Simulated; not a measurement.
# Al2Y4, r2SCAN: a self-consistent calculation at fixed positions

Program: an electronic-structure code (development build), plane waves with its own PAW datasets. The cell is a slab in vacuum. It was generated, and needn't be a real material.

## Input

Lengths are in Å, energies in eV and positions fractional. Keys for the starting density, mixing and convergence are left out.

```yaml
crystal:
  lattice:
    - [6.06074, 0.0, 0.0]
    - [-1.638479, -5.801108, 0.0]
    - [0.0, 0.0, 19.99224837]
  atoms:
    - { symbol: Al, position: [0.36072, 0.696141, 0.5572278] }
    - { symbol: Al, position: [0.128837, 0.887992, 0.4454369] }
    - { symbol: "Y", position: [0.775043, 0.566331, 0.54572666] }
    - { symbol: "Y", position: [0.190948, 0.148988, 0.57483521] }
    - { symbol: "Y", position: [0.647918, 0.007872, 0.45227463] }
    - { symbol: "Y", position: [0.246482, 0.434327, 0.42516479] }
kpoints:
  mp_grid: { grid: [3, 3, 1], shift: [0.0, 0.5, 0.0] }
magnetization:
  spin_polarized: false
scf:
  occupations: { method: cold, width: 0.1486 }
  lower_state_search: "off"
hamiltonian:
  pseudopotentials: { kind: paw }
  xc: r2scan
efield:
  axis: 3
  dipole_correction: true
basis:
  ecutwfc: 500
```

## Result

- Free energy: -16516.4901 eV per cell, -2752.7483 eV per atom (its zero depends on the PAW datasets)
- Energy extrapolated to zero smearing: -16516.4837 eV per cell
- Valence electrons: 50
- k-points at the start of the run: 5
- Spin: not polarised

Electrons near each atom are the smooth valence density's integral over a sphere (radii in Å: Al 1.40, Y 1.40). The spheres may overlap, only waves up to 11 Å⁻¹ are summed, and the values aren't ionic charges.

| Atom | Electrons |
|---|---|
| Al 1 | 1.99 |
| Al 2 | 1.99 |
| Y 3 | 8.76 |
| Y 4 | 8.74 |
| Y 5 | 8.75 |
| Y 6 | 8.74 |

Long-wave Fourier components of the smooth valence density, as its integral over the cell times exp(-iG·r), in electrons:

| h k l | d, Å | Re | Im |
|---|---|---|---|
| 0 0 1 | 19.992 | -45.3 | -0.08 |
| 0 0 2 | 9.996 | 32.9 | 0.15 |
| 0 0 3 | 6.664 | -17.2 | -0.17 |
| 1 0 0 | 5.833 | -0.49 | -4.25 |
| 0 1 0 | 5.801 | -1.14 | -3.79 |
| 1 0 1 | 5.599 | 0.08 | 4.96 |
| 1 0 -1 | 5.599 | 1.19 | 0.73 |
| 0 1 1 | 5.571 | 1.18 | 3.41 |
| 0 1 -1 | 5.571 | 0.75 | 2.85 |
| 1 0 2 | 5.038 | 0.02 | -3.15 |
| 1 0 -2 | 5.038 | -2.01 | 4.59 |
| 0 1 2 | 5.017 | -0.76 | -1.35 |
| 0 1 -2 | 5.017 | -0.24 | -1.33 |
| 0 0 4 | 4.998 | 2.54 | 0.15 |

This state isn't known to be the ground state.
